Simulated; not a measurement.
# CdSnZr2S4, r2SCAN: a self-consistent calculation at fixed positions

Program: an electronic-structure code (development build), plane waves with its own PAW datasets. The cell is a known structure type with other elements put in, at an estimated volume. It was generated, and needn't be a real material.

## Input

Lengths are in Å, energies in eV and positions fractional. Keys for the starting density, mixing and convergence are left out.

```yaml
crystal:
  lattice:
    - [4.520119, 4.587808, 0.0]
    - [4.520119, -4.587808, 0.0]
    - [4.527034, 0.0, -4.553983]
  atoms:
    - { symbol: Cd, position: [0.0054, 0.9946, 0.5] }
    - { symbol: Sn, position: [0.25505, 0.74495, 0.0] }
    - { symbol: Zr, position: [0.7966, 0.2034, 0.0] }
    - { symbol: Zr, position: [0.5373, 0.4627, 0.5] }
    - { symbol: S, position: [0.6156, 0.8502, 0.9741] }
    - { symbol: S, position: [0.1498, 0.3844, 0.0259] }
    - { symbol: S, position: [0.3335, 0.0803, 0.5618] }
    - { symbol: S, position: [0.9197, 0.6665, 0.4382] }
kpoints:
  mp_grid: { grid: [4, 4, 4], shift: [0.0, 0.0, 0.5] }
magnetization:
  spin_polarized: false
scf:
  occupations: { method: fermi_dirac }
  lower_state_search: "off"
hamiltonian:
  pseudopotentials: { kind: paw }
  xc: r2scan
basis:
  ecutwfc: 500
```

## Result

- Free energy: -26321.5180 eV per cell, -3290.1897 eV per atom (its zero depends on the PAW datasets)
- Energy extrapolated to zero smearing: -26321.3879 eV per cell
- Valence electrons: 82
- k-points at the start of the run: 20
- Spin: not polarised

Electrons near each atom are the smooth valence density's integral over a sphere (radii in Å: Cd 1.40, Sn 1.40, Zr 1.40, S 1.32). The spheres may overlap, only waves up to 11 Å⁻¹ are summed, and the values aren't ionic charges.

| Atom | Electrons |
|---|---|
| Cd 1 | 18.92 |
| Sn 2 | 12.69 |
| Zr 3 | 9.83 |
| Zr 4 | 9.94 |
| S 5 | 5.53 |
| S 6 | 5.53 |
| S 7 | 5.54 |
| S 8 | 5.54 |

Long-wave Fourier components of the smooth valence density, as its integral over the cell times exp(-iG·r), in electrons:

| h k l | d, Å | Re | Im |
|---|---|---|---|
| 0 1 1 | 5.261 | -7.08 | 6.46 |
| 1 0 1 | 5.261 | -7.08 | -6.46 |
| 0 1 0 | 5.255 | 11.5 | 3.42 |
| 1 0 0 | 5.255 | 11.5 | -3.42 |
| 1 -1 0 | 4.588 | 7.03 | 0.40 |
| 0 0 1 | 4.554 | -5.36 | 0.00 |
| 1 1 1 | 4.520 | -5.38 | 0.00 |
| 1 -1 1 | 3.232 | -33.0 | 19.2 |
| 1 -1 -1 | 3.232 | -33.0 | 19.2 |
| 0 2 1 | 3.220 | -34.2 | 3.48 |
| 2 0 1 | 3.220 | -34.2 | -3.48 |
| 1 1 2 | 3.211 | 24.4 | 0.00 |
| 1 1 0 | 3.206 | 24.3 | 0.00 |
| 1 -2 -1 | 2.761 | -11.6 | 0.60 |

This state isn't known to be the ground state.
